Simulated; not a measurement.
# B6Si, RPBE: a self-consistent calculation at fixed positions

Program: an electronic-structure code (development build), plane waves with its own PAW datasets. The cell matches entry 1511645 of the Crystallography Open Database, at 1.037 times its volume per atom.

## Input

Lengths are in Å, energies in eV and positions fractional. Keys for the starting density, mixing and convergence are left out.

```yaml
crystal:
  lattice:
    - [4.18036189, 0.0, 0.0]
    - [0.0, 4.18036189, 0.0]
    - [0.0, 0.0, 4.18036189]
  atoms:
    - { symbol: B, position: [0.21, 0.5, 0.5] }
    - { symbol: B, position: [0.5, 0.21, 0.5] }
    - { symbol: B, position: [0.79, 0.5, 0.5] }
    - { symbol: B, position: [0.5, 0.79, 0.5] }
    - { symbol: B, position: [0.5, 0.5, 0.21] }
    - { symbol: B, position: [0.5, 0.5, 0.79] }
    - { symbol: Si, position: [0.0, 0.0, 0.0] }
kpoints:
  mp_grid: { grid: [4, 4, 4], shift: [0.5, 0.5, 0.5] }
magnetization:
  spin_polarized: false
scf:
  occupations: { method: fermi_dirac }
  lower_state_search: "off"
hamiltonian:
  pseudopotentials: { kind: paw }
  xc: rpbe
basis:
  ecutwfc: 420
```

## Result

- Free energy: -1577.5294 eV per cell, -225.3613 eV per atom (its zero depends on the PAW datasets)
- Energy extrapolated to zero smearing: -1577.5292 eV per cell
- Valence electrons: 22
- k-points at the start of the run: 4
- Spin: not polarised

Electrons near each atom are the smooth valence density's integral over a sphere (radii in Å: B 1.15, Si 1.40). The spheres may overlap, only waves up to 11 Å⁻¹ are summed, and the values aren't ionic charges.

| Atom | Electrons |
|---|---|
| B 1 | 3.56 |
| B 2 | 3.56 |
| B 3 | 3.56 |
| B 4 | 3.56 |
| B 5 | 3.56 |
| B 6 | 3.56 |
| Si 7 | 2.40 |

Long-wave Fourier components of the smooth valence density, as its integral over the cell times exp(-iG·r), in electrons:

| h k l | d, Å | Re | Im |
|---|---|---|---|
| 0 0 1 | 4.180 | -5.37 | 0.00 |
| 0 1 0 | 4.180 | -5.37 | 0.00 |
| 1 0 0 | 4.180 | -5.37 | 0.00 |
| 0 1 1 | 2.956 | 2.23 | 0.00 |
| 0 1 -1 | 2.956 | 2.23 | 0.00 |
| 1 0 1 | 2.956 | 2.23 | 0.00 |
| 1 0 -1 | 2.956 | 2.23 | 0.00 |
| 1 1 0 | 2.956 | 2.23 | 0.00 |
| 1 -1 0 | 2.956 | 2.23 | 0.00 |
| 1 1 1 | 2.413 | 1.77 | 0.00 |
| 1 1 -1 | 2.413 | 1.77 | 0.00 |
| 1 -1 1 | 2.413 | 1.77 | 0.00 |
| 1 -1 -1 | 2.413 | 1.77 | 0.00 |
| 0 0 2 | 2.090 | 1.55 | 0.00 |

This state isn't known to be the ground state.
